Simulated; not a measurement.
# CoCu2Se4Sn, r2SCAN: a self-consistent calculation at fixed positions

Program: an electronic-structure code (development build), plane waves with its own PAW datasets. The cell is a crystal's, with a point defect. It was generated, and needn't be a real material.

## Input

Lengths are in Å, energies in eV and positions fractional. Keys for the starting density, mixing and convergence are left out.

```yaml
crystal:
  lattice:
    - [0.003299, 5.603471, 3.5e-05]
    - [5.56311, 0.003299, -4.0e-05]
    - [2.783244, 2.80335, -5.556219]
  atoms:
    - { symbol: Co, position: [0.981475, 0.980911, 0.053025] }
    - { symbol: Cu, position: [0.35987, 0.377307, 0.759491] }
    - { symbol: Se, position: [0.600192, 0.100267, 0.310136] }
    - { symbol: Se, position: [0.873038, 0.876021, 0.741741] }
    - { symbol: Se, position: [0.138773, 0.637181, 0.213515] }
    - { symbol: Sn, position: [0.473363, 0.503799, 0.033081] }
    - { symbol: Se, position: [0.786228, 0.28354, 0.477818] }
    - { symbol: Cu, position: [0.26369, 0.780814, 0.481535] }
kpoints:
  mp_grid: { grid: [4, 4, 3], shift: [0.0, 0.0, 0.0] }
magnetization:
  spin_polarized: false
scf:
  occupations: { method: fermi_dirac, width: 0.0714 }
  lower_state_search: "off"
hamiltonian:
  pseudopotentials: { kind: paw }
  xc: r2scan
basis:
  ecutwfc: 500
```

## Result

- Free energy: -46338.2208 eV per cell, -5792.2776 eV per atom (its zero depends on the PAW datasets)
- Energy extrapolated to zero smearing: -46338.1683 eV per cell
- Valence electrons: 133
- k-points at the start of the run: 26
- Spin: not polarised

Electrons near each atom are the smooth valence density's integral over a sphere (radii in Å: Co 1.39, Cu 1.40, Se 1.40, Sn 1.40). The spheres may overlap, only waves up to 11 Å⁻¹ are summed, and the values aren't ionic charges.

| Atom | Electrons |
|---|---|
| Co 1 | 16.60 |
| Cu 2 | 18.42 |
| Se 3 | 15.40 |
| Se 4 | 15.12 |
| Se 5 | 15.79 |
| Sn 6 | 12.76 |
| Se 7 | 15.26 |
| Cu 8 | 18.71 |

Long-wave Fourier components of the smooth valence density, as the integral over the cell of the density times exp(-iG·r), in electrons:

| h k l | d, Å | Re | Im |
|---|---|---|---|
| 0 0 1 | 5.556 | -6.86 | -6.59 |
| 1 0 0 | 5.003 | 2.07 | -9.70 |
| 1 0 1 | 5.003 | 7.58 | -5.59 |
| 0 1 1 | 4.975 | 1.23 | -4.25 |
| 0 1 0 | 4.974 | 3.95 | 5.54 |
| 1 1 1 | 3.950 | -7.54 | 3.31 |
| 1 -1 0 | 3.946 | -1.13 | 2.39 |
| 1 1 2 | 3.220 | 45.3 | -57.6 |
| 1 1 0 | 3.220 | 42.9 | 43.7 |
| 1 -1 -1 | 3.217 | 50.0 | -42.0 |
| 1 -1 1 | 3.217 | 46.9 | 48.1 |
| 1 0 -1 | 3.090 | 5.51 | 1.53 |
| 1 0 2 | 3.090 | 0.16 | -13.3 |
| 0 1 2 | 3.083 | 16.5 | 7.50 |

This state isn't known to be the ground state. Spin polarisation was switched off, and a magnetic state may lie much lower.
